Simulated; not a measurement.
# Hg2Tb2, PBE: a self-consistent calculation at fixed positions

Program: an electronic-structure code (development build), plane waves with its own PAW datasets. The cell is strained, with displaced atoms. It was generated, and needn't be a real material.

## Input

Lengths are in Å, energies in eV and positions fractional. Keys for the starting density, mixing and convergence are left out.

```yaml
crystal:
  lattice:
    - [3.619632, -0.04396, -3.376371]
    - [-0.055233, 3.747403, -0.011273]
    - [3.590005, -0.066507, 3.346744]
  atoms:
    - { symbol: Hg, position: [0.005724, 0.023645, 0.061928] }
    - { symbol: Hg, position: [0.491526, 0.047584, 0.521681] }
    - { symbol: Tb, position: [0.975037, 0.484111, 0.495455] }
    - { symbol: Tb, position: [0.477555, 0.527448, 0.982927] }
kpoints:
  mp_grid: { grid: [4, 5, 4], shift: [0.0, 0.0, 0.5] }
magnetization:
  spin_polarized: false
scf:
  occupations: { method: fermi_dirac }
  lower_state_search: "off"
hamiltonian:
  pseudopotentials: { kind: paw }
  xc: pbe
basis:
  ecutwfc: 420
```

## Result

- Free energy: -47505.5649 eV per cell, -11876.3912 eV per atom (its zero depends on the PAW datasets)
- Energy extrapolated to zero smearing: -47504.7877 eV per cell
- Valence electrons: 78
- k-points at the start of the run: 40
- Spin: not polarised

Electrons near each atom are the smooth valence density's integral over a sphere (radii in Å: Hg 1.40, Tb 1.40). The spheres may overlap, only waves up to 11 Å⁻¹ are summed, and the values aren't ionic charges.

| Atom | Electrons |
|---|---|
| Hg 1 | 18.82 |
| Hg 2 | 18.80 |
| Tb 3 | 17.04 |
| Tb 4 | 16.99 |

Long-wave Fourier components of the smooth valence density, as its integral over the cell times exp(-iG·r), in electrons:

| h k l | d, Å | Re | Im |
|---|---|---|---|
| 1 0 0 | 4.937 | -0.02 | -1.24 |
| 0 0 1 | 4.895 | -1.17 | -2.83 |
| 0 1 0 | 3.746 | 1.69 | -5.54 |
| 1 0 1 | 3.603 | 1.49 | -12.8 |
| 1 0 -1 | 3.361 | 1.08 | 5.28 |
| 0 1 -1 | 3.012 | 0.23 | 9.07 |
| 1 -1 0 | 3.007 | 0.14 | 0.03 |
| 1 1 0 | 2.962 | 0.54 | -2.56 |
| 0 1 1 | 2.939 | -0.65 | 1.14 |
| 1 -1 1 | 2.637 | 41.4 | 4.52 |
| 1 1 1 | 2.559 | 38.8 | -6.16 |
| 1 1 -1 | 2.510 | 40.3 | 1.86 |
| 1 -1 -1 | 2.494 | 37.9 | 12.2 |
| 2 0 0 | 2.469 | 39.3 | 6.13 |

This state isn't known to be the ground state.
